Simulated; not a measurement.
# Dy2Cr6, PBE with spin-orbit coupling: a self-consistent calculation at fixed positions

Program: an electronic-structure code (development build), plane waves with its own PAW datasets. The cell is a known structure type with other elements put in, at an estimated volume. It was generated, and needn't be a real material.

## Input

Lengths are in Å, energies in eV and positions fractional. Keys for the starting density, mixing and convergence are left out.

```yaml
crystal:
  lattice:
    - [4.000726, 0.0, 4.000726]
    - [0.0, 4.000726, 0.0]
    - [4.000726, 0.0, -4.000726]
  atoms:
    - { symbol: Dy, position: [0.0, 0.0, 0.0], spin: 5, spin_axis: [0.70711, 0.0, -0.70711] }
    - { symbol: Dy, position: [0.5, 0.0, 0.5], spin: -5, spin_axis: [0.70711, 0.0, -0.70711] }
    - { symbol: Cr, position: [0.25, 0.5, 0.75], spin: 3, spin_axis: [0.70711, 0.0, -0.70711] }
    - { symbol: Cr, position: [0.75, 0.5, 0.25], spin: -3, spin_axis: [0.70711, 0.0, -0.70711] }
    - { symbol: Cr, position: [0.0, 0.0, 0.5], spin: 3, spin_axis: [0.70711, 0.0, -0.70711] }
    - { symbol: Cr, position: [0.5, 0.0, 0.0], spin: -3, spin_axis: [0.70711, 0.0, -0.70711] }
    - { symbol: Cr, position: [0.25, 0.5, 0.25], spin: 3, spin_axis: [0.70711, 0.0, -0.70711] }
    - { symbol: Cr, position: [0.75, 0.5, 0.75], spin: -3, spin_axis: [0.70711, 0.0, -0.70711] }
kpoints:
  mp_grid: { grid: [3, 5, 3], shift: [0.5, 0.0, 0.5] }
magnetization:
  noncollinear: true
  spin_orbit: true
scf:
  occupations: { method: fermi_dirac }
hamiltonian:
  pseudopotentials: { kind: paw_fr }
  xc: pbe
basis:
  ecutwfc: 420
```

## Result

- Free energy: -41495.8945 eV per cell, -5186.9868 eV per atom (its zero depends on the PAW datasets)
- Energy extrapolated to zero smearing: -41495.5557 eV per cell
- Valence electrons: 124
- k-points at the start of the run: 12
- Spin: spinor wavefunctions
- Total spin moment of the cell: about (0.0, 0.0, 0.0) μB

Electrons near each atom are the smooth valence density's integral over a sphere (radii in Å: Dy 1.40, Cr 1.40). The spheres may overlap, only waves up to 11 Å⁻¹ are summed, and the values aren't ionic charges. The spin moments are the program's own, under a smooth weight round each atom that overlaps its neighbours', so an atom can show some of a neighbour's spin and they needn't add up to the total.

| Atom | Electrons | Spin moment (x, y, z), μB |
|---|---|---|
| Dy 1 | 18.22 | 3.26, 0.00, -3.26 |
| Dy 2 | 18.22 | -3.26, 0.00, 3.26 |
| Cr 3 | 13.35 | 1.22, 0.00, -1.84 |
| Cr 4 | 13.35 | -1.22, 0.00, 1.84 |
| Cr 5 | 13.35 | 1.50, 0.00, -1.50 |
| Cr 6 | 13.35 | -1.50, 0.00, 1.50 |
| Cr 7 | 13.35 | 1.84, 0.00, -1.22 |
| Cr 8 | 13.35 | -1.84, 0.00, 1.22 |

Long-wave Fourier components of the smooth valence density, as its integral over the cell times exp(-iG·r), in electrons:

| h k l | d, Å | Re | Im |
|---|---|---|---|
| 0 1 0 | 4.001 | 8.01 | 0.00 |
| 1 0 1 | 4.001 | 7.97 | 0.01 |
| 1 0 -1 | 4.001 | 7.97 | 0.01 |
| 0 0 2 | 2.829 | 6.03 | 0.00 |
| 1 1 1 | 2.829 | 6.06 | -0.02 |
| 1 1 -1 | 2.829 | 6.06 | -0.02 |
| 1 -1 1 | 2.829 | 6.06 | -0.02 |
| 1 -1 -1 | 2.829 | 6.06 | -0.02 |
| 2 0 0 | 2.829 | 5.99 | 0.11 |
| 0 1 2 | 2.310 | 65.6 | 0.00 |
| 0 1 -2 | 2.310 | 65.6 | 0.00 |
| 2 1 0 | 2.310 | 65.6 | -0.02 |
| 2 -1 0 | 2.310 | 65.6 | -0.02 |
| 0 2 0 | 2.000 | 56.6 | 0.00 |

This state isn't known to be the ground state. An open f shell has many self-consistent states, and a run often ends in a higher one.
